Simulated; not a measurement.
# Be2O2Pd4Cd2, r2SCAN: a self-consistent calculation at fixed positions

Program: an electronic-structure code (development build), plane waves with its own PAW datasets. The cell is a stack of two films. It was generated, and needn't be a real material.

## Input

Lengths are in Å, energies in eV and positions fractional. Keys for the starting density, mixing and convergence are left out.

```yaml
crystal:
  lattice:
    - [2.927023, 0.036525, 0.013248]
    - [-0.053177, -4.306662, -0.029798]
    - [0.055745, 0.086122, 12.518078]
  atoms:
    - { symbol: Be, position: [0.998928, 0.466724, 0.126498] }
    - { symbol: Be, position: [0.442229, 0.987025, 0.055576] }
    - { symbol: O, position: [0.947018, 0.847694, 0.125177] }
    - { symbol: O, position: [0.443251, 0.358246, 0.068275] }
    - { symbol: Pd, position: [0.811939, 0.757219, 0.543344] }
    - { symbol: Pd, position: [0.329113, 0.211694, 0.906345] }
    - { symbol: Pd, position: [0.339282, 0.244108, 0.401431] }
    - { symbol: Pd, position: [0.862186, 0.754222, 0.784445] }
    - { symbol: Cd, position: [0.875599, 0.726592, 0.298062] }
    - { symbol: Cd, position: [0.311241, 0.225358, 0.677331] }
kpoints:
  mp_grid: { grid: [6, 4, 2], shift: [0.0, 0.0, 0.5] }
magnetization:
  spin_polarized: false
scf:
  occupations: { method: fermi_dirac }
  lower_state_search: "off"
hamiltonian:
  pseudopotentials: { kind: paw }
  xc: r2scan
basis:
  ecutwfc: 500
```

## Result

- Free energy: -45805.8213 eV per cell, -4580.5821 eV per atom (its zero depends on the PAW datasets)
- Energy extrapolated to zero smearing: -45805.7614 eV per cell
- Valence electrons: 128
- k-points at the start of the run: 24
- Spin: not polarised

Electrons near each atom are the smooth valence density's integral over a sphere (radii in Å: Be 1.31, O 0.95, Pd 1.40, Cd 1.40). The spheres may overlap, only waves up to 11 Å⁻¹ are summed, and the values aren't ionic charges.

| Atom | Electrons |
|---|---|
| Be 1 | 3.42 |
| Be 2 | 3.15 |
| O 3 | 5.78 |
| O 4 | 5.86 |
| Pd 5 | 17.05 |
| Pd 6 | 17.28 |
| Pd 7 | 17.10 |
| Pd 8 | 17.14 |
| Cd 9 | 18.78 |
| Cd 10 | 18.71 |

Long-wave Fourier components of the smooth valence density, as its integral over the cell times exp(-iG·r), in electrons:

| h k l | d, Å | Re | Im |
|---|---|---|---|
| 0 0 1 | 12.517 | -14.6 | 11.7 |
| 0 0 2 | 6.258 | -10.4 | 12.4 |
| 0 1 0 | 4.305 | 4.98 | 0.56 |
| 0 0 3 | 4.172 | 8.77 | -4.21 |
| 0 1 -1 | 4.088 | -11.1 | -15.1 |
| 0 1 1 | 4.054 | 12.9 | -2.82 |
| 0 1 -2 | 3.570 | -6.11 | -15.3 |
| 0 1 2 | 3.525 | 7.00 | -15.4 |
| 0 0 4 | 3.129 | -9.05 | -8.59 |
| 0 1 -3 | 3.017 | 8.33 | -24.0 |
| 0 1 3 | 2.976 | -13.4 | -20.4 |
| 1 0 0 | 2.926 | 4.68 | -3.69 |
| 1 0 1 | 2.855 | 5.03 | -12.4 |
| 1 0 -1 | 2.844 | -12.3 | -0.79 |

This state isn't known to be the ground state.
